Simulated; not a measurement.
# Sc3, r2SCAN: a self-consistent calculation at fixed positions

Program: an electronic-structure code (development build), plane waves with its own PAW datasets. The cell is a crystal's, with a point defect. It was generated, and needn't be a real material.

## Input

Lengths are in Å, energies in eV and positions fractional. Keys for the starting density, mixing and convergence are left out.

```yaml
crystal:
  lattice:
    - [4.986009, 2.88321, -0.092972]
    - [-1.753724, 3.042076, -0.086875]
    - [-0.004853, -0.162516, 5.08572]
  atoms:
    - { symbol: Sc, position: [0.633403, 0.043003, 0.26763] }
    - { symbol: Sc, position: [0.328527, 0.047996, 0.736458] }
    - { symbol: Sc, position: [0.836197, 0.506231, 0.763641] }
kpoints:
  mp_grid: { grid: [3, 5, 4], shift: [0.0, 0.0, 0.0] }
magnetization:
  spin_polarized: false
scf:
  occupations: { method: fermi_dirac }
  lower_state_search: "off"
hamiltonian:
  pseudopotentials: { kind: paw }
  xc: r2scan
basis:
  ecutwfc: 500
```

## Result

- Free energy: -6419.4170 eV per cell, -2139.8057 eV per atom (its zero depends on the PAW datasets)
- Energy extrapolated to zero smearing: -6419.3062 eV per cell
- Valence electrons: 33
- k-points at the start of the run: 31
- Spin: not polarised

Electrons near each atom are the smooth valence density's integral over a sphere (radii in Å: Sc 1.40). The spheres may overlap, only waves up to 11 Å⁻¹ are summed, and the values aren't ionic charges.

| Atom | Electrons |
|---|---|
| Sc 1 | 9.34 |
| Sc 2 | 9.31 |
| Sc 3 | 9.33 |

Long-wave Fourier components of the smooth valence density, as its integral over the cell times exp(-iG·r), in electrons:

| h k l | d, Å | Re | Im |
|---|---|---|---|
| 1 0 0 | 5.757 | -5.75 | 6.62 |
| 0 0 1 | 5.079 | -0.97 | 8.69 |
| 1 0 -1 | 3.872 | -4.40 | -4.69 |
| 1 0 1 | 3.748 | 6.61 | 5.50 |
| 0 1 0 | 3.508 | 6.34 | -3.63 |
| 1 1 0 | 2.995 | -10.4 | -3.81 |
| 1 -1 0 | 2.995 | -9.30 | -8.01 |
| 0 1 -1 | 2.959 | -1.64 | 6.35 |
| 2 0 0 | 2.879 | -6.61 | 4.02 |
| 0 1 1 | 2.819 | -1.62 | -5.38 |
| 1 1 -1 | 2.652 | -13.1 | 3.91 |
| 1 -1 1 | 2.611 | 13.6 | 0.66 |
| 1 -1 -1 | 2.550 | -12.6 | -1.17 |
| 2 0 -1 | 2.540 | 14.7 | 5.52 |

This state isn't known to be the ground state.
